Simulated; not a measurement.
# Cu6S8P2, a composed functional +U: a self-consistent calculation at fixed positions

Program: an electronic-structure code (development build), plane waves with its own PAW datasets. The cell matches entry 1536131 of the Crystallography Open Database, at 1.005 times its volume per atom.

## Input

Lengths are in Å, energies in eV and positions fractional. Keys for the starting density, mixing and convergence are left out.

```yaml
crystal:
  lattice:
    - [6.47108, 0.0, 0.0]
    - [0.0, 7.442744, 0.0]
    - [0.0, 0.0, 6.1906]
  atoms:
    - { symbol: Cu, position: [0.165, 0.0, 0.5] }
    - { symbol: Cu, position: [0.835, 0.5, 0.0] }
    - { symbol: S, position: [0.33, 0.255, 0.367] }
    - { symbol: S, position: [0.67, 0.245, 0.867] }
    - { symbol: S, position: [0.67, 0.755, 0.867] }
    - { symbol: S, position: [0.33, 0.745, 0.367] }
    - { symbol: P, position: [0.82, 0.0, 0.0] }
    - { symbol: P, position: [0.18, 0.5, 0.5] }
    - { symbol: Cu, position: [0.333, 0.245, 0.99] }
    - { symbol: Cu, position: [0.667, 0.255, 0.49] }
    - { symbol: Cu, position: [0.667, 0.745, 0.49] }
    - { symbol: Cu, position: [0.333, 0.755, 0.99] }
    - { symbol: S, position: [0.83, 0.0, 0.36] }
    - { symbol: S, position: [0.17, 0.5, 0.86] }
    - { symbol: S, position: [0.14, 0.0, 0.875] }
    - { symbol: S, position: [0.86, 0.5, 0.375] }
kpoints:
  mp_grid: { grid: [3, 3, 3], shift: [0.0, 0.0, 0.5] }
magnetization:
  spin_polarized: false
scf:
  occupations: { method: fermi_dirac, width: 0.1328 }
  lower_state_search: "off"
hamiltonian:
  pseudopotentials: { kind: paw }
  xc: { exchange: r2scan, correlation: pbesol }
  hubbard:
    projectors: all-electron-ortho-atomic
    sites: [{ species: Cu, l: d, u: 5.16, j: 0.71 }]
basis:
  ecutwfc: 500
```

## Result

- Free energy: -48610.0788 eV per cell, -3038.1299 eV per atom (its zero depends on the PAW datasets)
- Energy extrapolated to zero smearing: -48610.0735 eV per cell
- Valence electrons: 172
- k-points at the start of the run: 8
- Spin: not polarised

Electrons near each atom are the smooth valence density's integral over a sphere (radii in Å: Cu 1.40, S 1.32, P 1.39). The spheres may overlap, only waves up to 11 Å⁻¹ are summed, and the values aren't ionic charges.

| Atom | Electrons |
|---|---|
| Cu 1 | 18.72 |
| Cu 2 | 18.72 |
| S 3 | 5.45 |
| S 4 | 5.45 |
| S 5 | 5.45 |
| S 6 | 5.45 |
| P 7 | 4.73 |
| P 8 | 4.73 |
| Cu 9 | 18.75 |
| Cu 10 | 18.75 |
| Cu 11 | 18.75 |
| Cu 12 | 18.75 |
| S 13 | 5.46 |
| S 14 | 5.46 |
| S 15 | 5.48 |
| S 16 | 5.48 |

Eigenvalues of the Hubbard occupation matrices (for one spin):

- Cu 1 3d: 0.98 0.98 0.98 0.98 0.99
- Cu 2 3d: 0.98 0.98 0.98 0.98 0.99
- Cu 9 3d: 0.98 0.98 0.98 0.99 0.99
- Cu 10 3d: 0.98 0.98 0.98 0.99 0.99
- Cu 11 3d: 0.98 0.98 0.98 0.99 0.99
- Cu 12 3d: 0.98 0.98 0.98 0.99 0.99

Long-wave Fourier components of the smooth valence density, as its integral over the cell times exp(-iG·r), in electrons:

| h k l | d, Å | Re | Im |
|---|---|---|---|
| 1 0 0 | 6.471 | -12.5 | 0.00 |
| 1 1 0 | 4.883 | 0.00 | -24.0 |
| 1 -1 0 | 4.883 | 0.00 | -24.0 |
| 0 1 1 | 4.759 | -24.6 | 0.01 |
| 0 1 -1 | 4.759 | -24.6 | -0.01 |
| 1 0 1 | 4.473 | 3.05 | -23.2 |
| 1 0 -1 | 4.473 | -3.05 | -23.2 |
| 1 1 1 | 3.834 | -14.3 | 0.25 |
| 1 1 -1 | 3.834 | -14.3 | -0.25 |
| 1 -1 1 | 3.834 | -14.3 | 0.25 |
| 1 -1 -1 | 3.834 | -14.3 | -0.25 |
| 0 2 0 | 3.721 | -27.2 | 0.00 |
| 2 0 0 | 3.236 | -57.7 | 0.00 |
| 1 2 0 | 3.226 | 59.0 | 0.00 |

This state isn't known to be the ground state.
